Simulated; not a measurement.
# Ni2Si2La, a composed functional: a self-consistent calculation at fixed positions

Program: an electronic-structure code (development build), plane waves with its own PAW datasets. The cell is a known structure type with other elements put in, at an estimated volume. It was generated, and needn't be a real material.

## Input

Lengths are in Å, energies in eV and positions fractional. Keys for the starting density, mixing and convergence are left out.

```yaml
crystal:
  lattice:
    - [0.0, 4.083355, 0.0]
    - [4.083355, 0.0, 0.0]
    - [2.041678, 2.041678, -4.918201]
  atoms:
    - { symbol: Ni, position: [0.75, 0.25, 0.5] }
    - { symbol: Ni, position: [0.25, 0.75, 0.5] }
    - { symbol: Si, position: [0.375, 0.375, 0.25] }
    - { symbol: Si, position: [0.625, 0.625, 0.75] }
    - { symbol: La, position: [0.0, 0.0, 0.0] }
kpoints:
  mp_grid: { grid: [5, 5, 4], shift: [0.0, 0.0, 0.5] }
magnetization:
  spin_polarized: false
scf:
  occupations: { method: fermi_dirac }
  lower_state_search: "off"
hamiltonian:
  pseudopotentials: { kind: paw }
  xc: { exchange: { slater: 0.44, rpbe: 0.56 }, correlation: lda }
basis:
  ecutwfc: 420
```

## Result

- Free energy: -19146.5595 eV per cell, -3829.3119 eV per atom (its zero depends on the PAW datasets)
- Energy extrapolated to zero smearing: -19146.4937 eV per cell
- Valence electrons: 55
- k-points at the start of the run: 30
- Spin: not polarised

Electrons near each atom are the smooth valence density's integral over a sphere (radii in Å: Ni 1.38, Si 1.40, La 1.40). The spheres may overlap, only waves up to 11 Å⁻¹ are summed, and the values aren't ionic charges.

| Atom | Electrons |
|---|---|
| Ni 1 | 17.83 |
| Ni 2 | 17.83 |
| Si 3 | 3.64 |
| Si 4 | 3.64 |
| La 5 | 8.33 |

Long-wave Fourier components of the smooth valence density, as its integral over the cell times exp(-iG·r), in electrons:

| h k l | d, Å | Re | Im |
|---|---|---|---|
| 0 0 1 | 4.918 | -24.9 | 0.00 |
| 0 1 1 | 3.771 | 3.02 | 0.00 |
| 1 0 1 | 3.771 | 3.02 | 0.00 |
| 0 1 0 | 3.771 | 3.02 | 0.00 |
| 1 0 0 | 3.771 | 3.02 | 0.00 |
| 1 1 1 | 2.887 | -21.1 | 0.00 |
| 1 -1 0 | 2.887 | -21.1 | 0.00 |
| 0 1 2 | 2.557 | 3.80 | 0.00 |
| 0 1 -1 | 2.557 | 3.80 | 0.00 |
| 1 0 2 | 2.557 | 3.80 | 0.00 |
| 1 0 -1 | 2.557 | 3.80 | 0.00 |
| 1 1 0 | 2.490 | 27.3 | 0.00 |
| 1 1 2 | 2.490 | 27.3 | 0.00 |
| 1 -1 1 | 2.490 | 27.3 | 0.00 |

This state isn't known to be the ground state.
